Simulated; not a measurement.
# AuTmSn, PBE: a self-consistent calculation at fixed positions

Program: an electronic-structure code (development build), plane waves with its own PAW datasets. The cell is strained, with displaced atoms. It was generated, and needn't be a real material.

## Input

Lengths are in Å, energies in eV and positions fractional. Keys for the starting density, mixing and convergence are left out.

```yaml
crystal:
  lattice:
    - [-0.006702, 3.223573, 3.253202]
    - [3.270646, -0.008283, 3.254783]
    - [3.229439, 3.183947, 0.032923]
  atoms:
    - { symbol: Au, position: [0.261416, 0.244771, 0.25147] }
    - { symbol: Tm, position: [0.521434, 0.475281, 0.503953] }
    - { symbol: Sn, position: [0.993104, 0.989474, 0.010254] }
kpoints:
  mp_grid: { grid: [5, 5, 5], shift: [0.5, 0.5, 0.5] }
magnetization:
  spin_polarized: false
scf:
  occupations: { method: fermi_dirac }
  lower_state_search: "off"
hamiltonian:
  pseudopotentials: { kind: paw }
  xc: pbe
basis:
  ecutwfc: 420
```

## Result

- Free energy: -32086.6843 eV per cell, -10695.5614 eV per atom (its zero depends on the PAW datasets)
- Energy extrapolated to zero smearing: -32086.4752 eV per cell
- Valence electrons: 56
- k-points at the start of the run: 63
- Spin: not polarised

Electrons near each atom are the smooth valence density's integral over a sphere (radii in Å: Au 1.40, Tm 1.40, Sn 1.40). The spheres may overlap, only waves up to 11 Å⁻¹ are summed, and the values aren't ionic charges.

| Atom | Electrons |
|---|---|
| Au 1 | 18.15 |
| Tm 2 | 20.98 |
| Sn 3 | 12.44 |

Long-wave Fourier components of the smooth valence density, as its integral over the cell times exp(-iG·r), in electrons:

| h k l | d, Å | Re | Im |
|---|---|---|---|
| 0 1 0 | 3.752 | -7.34 | -15.9 |
| 1 0 0 | 3.750 | -8.81 | -11.0 |
| 1 1 1 | 3.740 | -7.32 | 14.3 |
| 0 0 1 | 3.689 | -8.09 | -13.9 |
| 0 1 1 | 3.253 | 12.6 | 1.86 |
| 1 1 0 | 3.237 | 12.6 | 1.78 |
| 1 0 1 | 3.208 | 12.4 | -1.78 |
| 1 2 1 | 2.307 | 27.9 | 2.54 |
| 1 -1 0 | 2.301 | 27.4 | -4.81 |
| 2 1 1 | 2.290 | 27.6 | -2.30 |
| 1 0 -1 | 2.282 | 27.6 | -1.31 |
| 0 1 -1 | 2.267 | 27.3 | 3.48 |
| 1 1 2 | 2.267 | 27.6 | -0.98 |
| 0 2 1 | 1.970 | -6.29 | 3.84 |

This state isn't known to be the ground state.
